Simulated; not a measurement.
# TiLa3O, a composed functional: a self-consistent calculation at fixed positions

Program: an electronic-structure code (development build), plane waves with its own PAW datasets. The cell is a known structure type with other elements put in, at an estimated volume. It was generated, and needn't be a real material.

## Input

Lengths are in Å, energies in eV and positions fractional. Keys for the starting density, mixing and convergence are left out.

```yaml
crystal:
  lattice:
    - [5.05289755, 0.0, 0.0]
    - [0.0, 5.05289755, 0.0]
    - [0.0, 0.0, 5.05289755]
  atoms:
    - { symbol: Ti, position: [0.5, 0.5, 0.5], spin: 1.0 }
    - { symbol: La, position: [0.5, 0.0, 0.0] }
    - { symbol: La, position: [0.0, 0.5, 0.0] }
    - { symbol: La, position: [0.0, 0.0, 0.5] }
    - { symbol: O, position: [0.0, 0.0, 0.0] }
kpoints:
  mp_grid: { grid: [4, 4, 4], shift: [0, 0, 0] }
magnetization:
  spin_polarized: true
scf:
  occupations: { method: fermi_dirac }
hamiltonian:
  pseudopotentials: { kind: paw }
  xc:
    exchange: pbe
    correlation: pbe
    exx: { coeff: 0.271, omega: 0.12 }
basis:
  ecutwfc: 420
```

## Result

- Free energy: -21833.3533 eV per cell, -4366.6707 eV per atom (its zero depends on the PAW datasets)
- Energy extrapolated to zero smearing: -21833.3104 eV per cell
- Valence electrons: 51
- k-points at the start of the run: 10
- Spin: collinear
- Total spin moment of the cell: about 2.1 μB

Electrons near each atom are the smooth valence density's integral over a sphere (radii in Å: Ti 1.40, La 1.40, O 0.95). The spheres may overlap, only waves up to 11 Å⁻¹ are summed, and the values aren't ionic charges. The spin moments are the program's own, from other spheres that don't overlap.

| Atom | Electrons | Spin moment, μB |
|---|---|---|
| Ti 1 | 10.53 | 1.90 |
| La 2 | 8.25 | -0.01 |
| La 3 | 8.25 | -0.01 |
| La 4 | 8.25 | -0.01 |
| O 5 | 5.72 | 0.00 |

Long-wave Fourier components of the smooth valence density, as its integral over the cell times exp(-iG·r), in electrons:

| h k l | d, Å | Re | Im |
|---|---|---|---|
| 0 0 1 | 5.053 | 2.91 | 0.00 |
| 0 1 0 | 5.053 | 2.91 | 0.00 |
| 1 0 0 | 5.053 | 2.91 | 0.00 |
| 0 1 1 | 3.573 | 7.91 | 0.00 |
| 0 1 -1 | 3.573 | 7.91 | 0.00 |
| 1 0 1 | 3.573 | 7.91 | 0.00 |
| 1 0 -1 | 3.573 | 7.91 | 0.00 |
| 1 1 0 | 3.573 | 7.91 | 0.00 |
| 1 -1 0 | 3.573 | 7.91 | 0.00 |
| 1 1 1 | 2.917 | -13.8 | 0.00 |
| 1 1 -1 | 2.917 | -13.8 | 0.00 |
| 1 -1 1 | 2.917 | -13.8 | 0.00 |
| 1 -1 -1 | 2.917 | -13.8 | 0.00 |
| 0 0 2 | 2.526 | 18.6 | 0.00 |

This state isn't known to be the ground state.
